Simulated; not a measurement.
# Mg8La4, r2SCAN: a self-consistent calculation at fixed positions

Program: an electronic-structure code (development build), plane waves with its own PAW datasets. The cell is a known structure type with other elements put in, at an estimated volume. It was generated, and needn't be a real material.

## Input

Lengths are in Å, energies in eV and positions fractional. Keys for the starting density, mixing and convergence are left out.

```yaml
crystal:
  lattice:
    - [3.105166, 5.3783, 0.0]
    - [-3.105166, 5.3783, 0.0]
    - [0.0, 0.0, 10.003834]
  atoms:
    - { symbol: Mg, position: [0.0, 0.0, 0.0] }
    - { symbol: Mg, position: [0.0, 0.0, 0.5] }
    - { symbol: Mg, position: [0.833, 0.833, 0.25] }
    - { symbol: Mg, position: [0.167, 0.666, 0.75] }
    - { symbol: Mg, position: [0.334, 0.833, 0.25] }
    - { symbol: Mg, position: [0.167, 0.167, 0.75] }
    - { symbol: Mg, position: [0.833, 0.334, 0.25] }
    - { symbol: Mg, position: [0.666, 0.167, 0.75] }
    - { symbol: La, position: [0.3333, 0.3334, 0.063] }
    - { symbol: La, position: [0.6666, 0.6667, 0.563] }
    - { symbol: La, position: [0.3333, 0.3334, 0.437] }
    - { symbol: La, position: [0.6667, 0.6667, 0.937] }
kpoints:
  mp_grid: { grid: [4, 4, 2], shift: [0.0, 0.0, 0.5] }
magnetization:
  spin_polarized: false
scf:
  occupations: { method: fermi_dirac, width: 0.0287 }
  lower_state_search: "off"
hamiltonian:
  pseudopotentials: { kind: paw }
  xc: r2scan
basis:
  ecutwfc: 500
```

## Result

- Free energy: -40471.5210 eV per cell, -3372.6268 eV per atom (its zero depends on the PAW datasets)
- Energy extrapolated to zero smearing: -40471.4960 eV per cell
- Valence electrons: 124
- k-points at the start of the run: 10
- Spin: not polarised

Electrons near each atom are the smooth valence density's integral over a sphere (radii in Å: Mg 1.40, La 1.40). The spheres may overlap, only waves up to 11 Å⁻¹ are summed, and the values aren't ionic charges.

| Atom | Electrons |
|---|---|
| Mg 1 | 8.93 |
| Mg 2 | 8.93 |
| Mg 3 | 8.93 |
| Mg 4 | 8.93 |
| Mg 5 | 8.93 |
| Mg 6 | 8.93 |
| Mg 7 | 8.93 |
| Mg 8 | 8.93 |
| La 9 | 8.18 |
| La 10 | 8.18 |
| La 11 | 8.18 |
| La 12 | 8.18 |

Long-wave Fourier components of the smooth valence density, as its integral over the cell times exp(-iG·r), in electrons:

| h k l | d, Å | Re | Im |
|---|---|---|---|
| 0 1 0 | 5.378 | 10.8 | 0.00 |
| 1 0 0 | 5.378 | 10.8 | 0.00 |
| 1 1 0 | 5.378 | 10.8 | 0.00 |
| 0 0 2 | 5.002 | -13.9 | 0.00 |
| 0 1 1 | 4.737 | 5.41 | 0.00 |
| 0 1 -1 | 4.737 | -5.41 | 0.00 |
| 1 0 1 | 4.737 | 5.41 | 0.00 |
| 1 0 -1 | 4.737 | -5.41 | 0.00 |
| 1 1 1 | 4.737 | -5.41 | 0.00 |
| 1 1 -1 | 4.737 | 5.41 | 0.00 |
| 0 1 2 | 3.663 | 0.52 | 0.00 |
| 0 1 -2 | 3.663 | 0.52 | 0.00 |
| 1 0 2 | 3.663 | 0.52 | 0.00 |
| 1 0 -2 | 3.663 | 0.52 | 0.00 |

This state isn't known to be the ground state.
